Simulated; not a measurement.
# Sc2Zn2Si2, r2SCAN: a self-consistent calculation at fixed positions

Program: an electronic-structure code (development build), plane waves with its own PAW datasets. The cell is a known structure type with other elements put in, at an estimated volume, with no exact symmetry. It was generated, and needn't be a real material.

## Input

Lengths are in Å, energies in eV and positions fractional. Keys for the starting density, mixing and convergence are left out.

```yaml
crystal:
  lattice:
    - [2.1973338, 3.71956176, 0.04036162]
    - [-2.15850007, 3.69714193, 0.05928843]
    - [-0.03043629, 0.09251795, 6.91724043]
  atoms:
    - { symbol: Sc, position: [0.027576, 0.029084, 0.227738] }
    - { symbol: Sc, position: [0.970517, 0.024203, 0.785547] }
    - { symbol: Zn, position: [0.292758, 0.347747, 0.056238] }
    - { symbol: Zn, position: [0.635841, 0.61919, 0.588089] }
    - { symbol: Si, position: [0.264257, 0.398333, 0.520536] }
    - { symbol: Si, position: [0.686364, 0.62578, 0.98107] }
kpoints:
  mp_grid: { grid: [5, 5, 3], shift: [0.0, 0.0, 0.5] }
magnetization:
  spin_polarized: false
scf:
  occupations: { method: fermi_dirac }
  lower_state_search: "off"
hamiltonian:
  pseudopotentials: { kind: paw }
  xc: r2scan
basis:
  ecutwfc: 500
```

## Result

- Free energy: -12212.1915 eV per cell, -2035.3652 eV per atom (its zero depends on the PAW datasets)
- Energy extrapolated to zero smearing: -12212.1364 eV per cell
- Valence electrons: 54
- k-points at the start of the run: 38
- Spin: not polarised

Electrons near each atom are the smooth valence density's integral over a sphere (radii in Å: Sc 1.40, Zn 1.40, Si 1.40). The spheres may overlap, only waves up to 11 Å⁻¹ are summed, and the values aren't ionic charges.

| Atom | Electrons |
|---|---|
| Sc 1 | 9.48 |
| Sc 2 | 9.57 |
| Zn 3 | 11.55 |
| Zn 4 | 11.53 |
| Si 5 | 3.27 |
| Si 6 | 3.45 |

Long-wave Fourier components of the smooth valence density, as its integral over the cell times exp(-iG·r), in electrons:

| h k l | d, Å | Re | Im |
|---|---|---|---|
| 0 0 1 | 6.915 | 4.49 | 2.63 |
| 1 0 0 | 3.773 | 5.16 | -2.06 |
| 0 1 0 | 3.738 | -0.41 | -3.60 |
| 1 1 0 | 3.707 | 6.45 | -4.63 |
| 0 0 2 | 3.458 | 0.92 | -13.0 |
| 1 0 1 | 3.320 | -4.07 | -13.4 |
| 0 1 1 | 3.318 | -2.59 | -12.6 |
| 1 1 1 | 3.304 | 2.04 | 13.2 |
| 1 0 -1 | 3.304 | 13.7 | -8.52 |
| 0 1 -1 | 3.260 | 9.16 | -8.62 |
| 1 1 -1 | 3.231 | -6.87 | 9.16 |
| 0 1 2 | 2.566 | -16.2 | 8.08 |
| 1 1 2 | 2.563 | -17.3 | 6.97 |
| 1 0 2 | 2.557 | -14.5 | 3.53 |

This state isn't known to be the ground state.
